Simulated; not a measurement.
# PbF6Fe, LDA with spin-orbit coupling: a self-consistent calculation at fixed positions

Program: an electronic-structure code (development build), plane waves with its own PAW datasets. The cell is a known structure type with other elements put in, then strained and with its atoms displaced. It was generated, and needn't be a real material.

## Input

Lengths are in Å, energies in eV and positions fractional. Keys for the starting density, mixing and convergence are left out.

```yaml
crystal:
  lattice:
    - [2.608408, 4.573454, 0.073546]
    - [-2.577252, 4.555465, -0.017429]
    - [0.071976, -3.013639, 4.571367]
  atoms:
    - { symbol: Pb, position: [0.486202, 0.482186, 0.504656] }
    - { symbol: F, position: [0.236779, 0.6395, 0.75684] }
    - { symbol: F, position: [0.880138, 0.247104, 0.77863] }
    - { symbol: F, position: [0.605867, 0.891493, 0.764495] }
    - { symbol: F, position: [0.751652, 0.394935, 0.24803] }
    - { symbol: F, position: [0.105888, 0.769712, 0.19628] }
    - { symbol: F, position: [0.43078, 0.038495, 0.290056] }
    - { symbol: Fe, position: [0.027887, 0.94494, 0.00618], spin: 4, spin_axis: [0.01314, -0.55035, 0.83483] }
kpoints:
  mp_grid: { grid: [4, 4, 4], shift: [0.5, 0.0, 0.0] }
magnetization:
  noncollinear: true
  spin_orbit: true
scf:
  occupations: { method: fermi_dirac }
hamiltonian:
  pseudopotentials: { kind: paw_fr }
  xc: lda
basis:
  ecutwfc: 420
```

## Result

- Free energy: -20817.8417 eV per cell, -2602.2302 eV per atom (its zero depends on the PAW datasets)
- Energy extrapolated to zero smearing: -20817.8025 eV per cell
- Valence electrons: 72
- k-points at the start of the run: 64
- Spin: spinor wavefunctions
- Total spin moment of the cell: about (1.6, -2.1, 3.0) μB

Electrons near each atom are the smooth valence density's integral over a sphere (radii in Å: Pb 1.40, F 0.96, Fe 1.40). The spheres may overlap, only waves up to 11 Å⁻¹ are summed, and the values aren't ionic charges. The spin moments are the program's own, under a smooth weight round each atom that overlaps its neighbours', so an atom can show some of a neighbour's spin and they needn't add up to the total.

| Atom | Electrons | Spin moment (x, y, z), μB |
|---|---|---|
| Pb 1 | 12.31 | -0.02, 0.03, -0.04 |
| F 2 | 6.82 | 0.15, -0.20, 0.28 |
| F 3 | 6.68 | 0.04, -0.05, 0.07 |
| F 4 | 6.66 | 0.06, -0.08, 0.11 |
| F 5 | 6.64 | 0.03, -0.04, 0.06 |
| F 6 | 6.99 | 0.36, -0.47, 0.67 |
| F 7 | 6.65 | 0.05, -0.07, 0.09 |
| Fe 8 | 17.62 | 1.39, -1.83, 2.60 |

Long-wave Fourier components of the smooth valence density, as its integral over the cell times exp(-iG·r), in electrons:

| h k l | d, Å | Re | Im |
|---|---|---|---|
| 0 0 1 | 4.588 | 5.69 | 0.20 |
| 1 0 0 | 4.342 | 2.42 | -1.32 |
| 1 1 -1 | 4.316 | 8.51 | 1.08 |
| 0 1 0 | 4.242 | 5.44 | 6.54 |
| 1 1 0 | 3.825 | 25.5 | 1.89 |
| 0 1 -1 | 3.806 | 21.4 | 8.31 |
| 1 0 -1 | 3.715 | 25.9 | -1.26 |
| 1 0 1 | 2.788 | 18.7 | -0.79 |
| 1 1 -2 | 2.731 | 9.66 | 10.6 |
| 0 1 1 | 2.700 | 14.2 | 4.69 |
| 2 1 -1 | 2.631 | 5.68 | 1.33 |
| 1 2 -1 | 2.616 | 2.34 | 7.66 |
| 1 -1 0 | 2.592 | -2.79 | -5.14 |
| 0 1 -2 | 2.373 | -2.39 | -1.05 |

This state isn't known to be the ground state.
